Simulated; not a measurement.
# MgAlF5, r2SCAN: a self-consistent calculation at fixed positions

Program: an electronic-structure code (development build), plane waves with its own PAW datasets. The cell is a known structure type with other elements put in, at an estimated volume, with no exact symmetry. It was generated, and needn't be a real material.

## Input

Lengths are in Å, energies in eV and positions fractional. Keys for the starting density, mixing and convergence are left out.

```yaml
crystal:
  lattice:
    - [-0.0042313, -0.03582598, 3.55725348]
    - [3.68275427, -3.1078382, 1.80524383]
    - [3.65455551, 3.06934378, -1.81392319]
  atoms:
    - { symbol: Mg, position: [0.976267, 0.9963, 0.008597] }
    - { symbol: Al, position: [0.999225, 0.492695, 0.493125] }
    - { symbol: F, position: [0.007026, 0.73865, 0.742127] }
    - { symbol: F, position: [0.969122, 0.264501, 0.256031] }
    - { symbol: F, position: [0.486788, 0.503598, 0.488511] }
    - { symbol: F, position: [0.714343, 0.787182, 0.205413] }
    - { symbol: F, position: [0.29158, 0.211657, 0.784366] }
kpoints:
  mp_grid: { grid: [6, 4, 4], shift: [0.0, 0.0, 0.0] }
magnetization:
  spin_polarized: false
scf:
  occupations: { method: methfessel_paxton, width: 0.0232 }
  lower_state_search: "off"
hamiltonian:
  pseudopotentials: { kind: paw }
  xc: r2scan
basis:
  ecutwfc: 500
```

## Result

- Free energy: -6527.5989 eV per cell, -932.5141 eV per atom (its zero depends on the PAW datasets)
- Energy extrapolated to zero smearing: -6527.5989 eV per cell
- Valence electrons: 48
- k-points at the start of the run: 52
- Spin: not polarised

Electrons near each atom are the smooth valence density's integral over a sphere (radii in Å: Mg 1.40, Al 1.40, F 0.96). The spheres may overlap, only waves up to 11 Å⁻¹ are summed, and the values aren't ionic charges.

| Atom | Electrons |
|---|---|
| Mg 1 | 9.42 |
| Al 2 | 5.32 |
| F 3 | 6.82 |
| F 4 | 6.86 |
| F 5 | 6.88 |
| F 6 | 6.83 |
| F 7 | 6.83 |

Long-wave Fourier components of the smooth valence density, as its integral over the cell times exp(-iG·r), in electrons:

| h k l | d, Å | Re | Im |
|---|---|---|---|
| 0 1 0 | 4.734 | 2.47 | 0.32 |
| 0 0 1 | 4.684 | 3.10 | -0.83 |
| 0 1 1 | 3.668 | 14.2 | 0.62 |
| 1 0 -1 | 3.204 | -1.04 | 2.02 |
| 1 1 0 | 3.197 | 1.28 | 1.79 |
| 1 1 -1 | 3.105 | 10.3 | 2.48 |
| 0 1 -1 | 3.070 | 14.4 | 0.14 |
| 1 0 0 | 3.051 | 10.2 | 1.48 |
| 1 2 0 | 2.374 | -10.1 | 0.59 |
| 0 2 0 | 2.367 | -6.63 | 0.24 |
| 1 0 -2 | 2.366 | -10.1 | 1.51 |
| 1 -1 -1 | 2.354 | -9.72 | 0.36 |
| 0 0 2 | 2.342 | -6.60 | -0.64 |
| 1 1 1 | 2.337 | -10.0 | -0.56 |

This state isn't known to be the ground state.
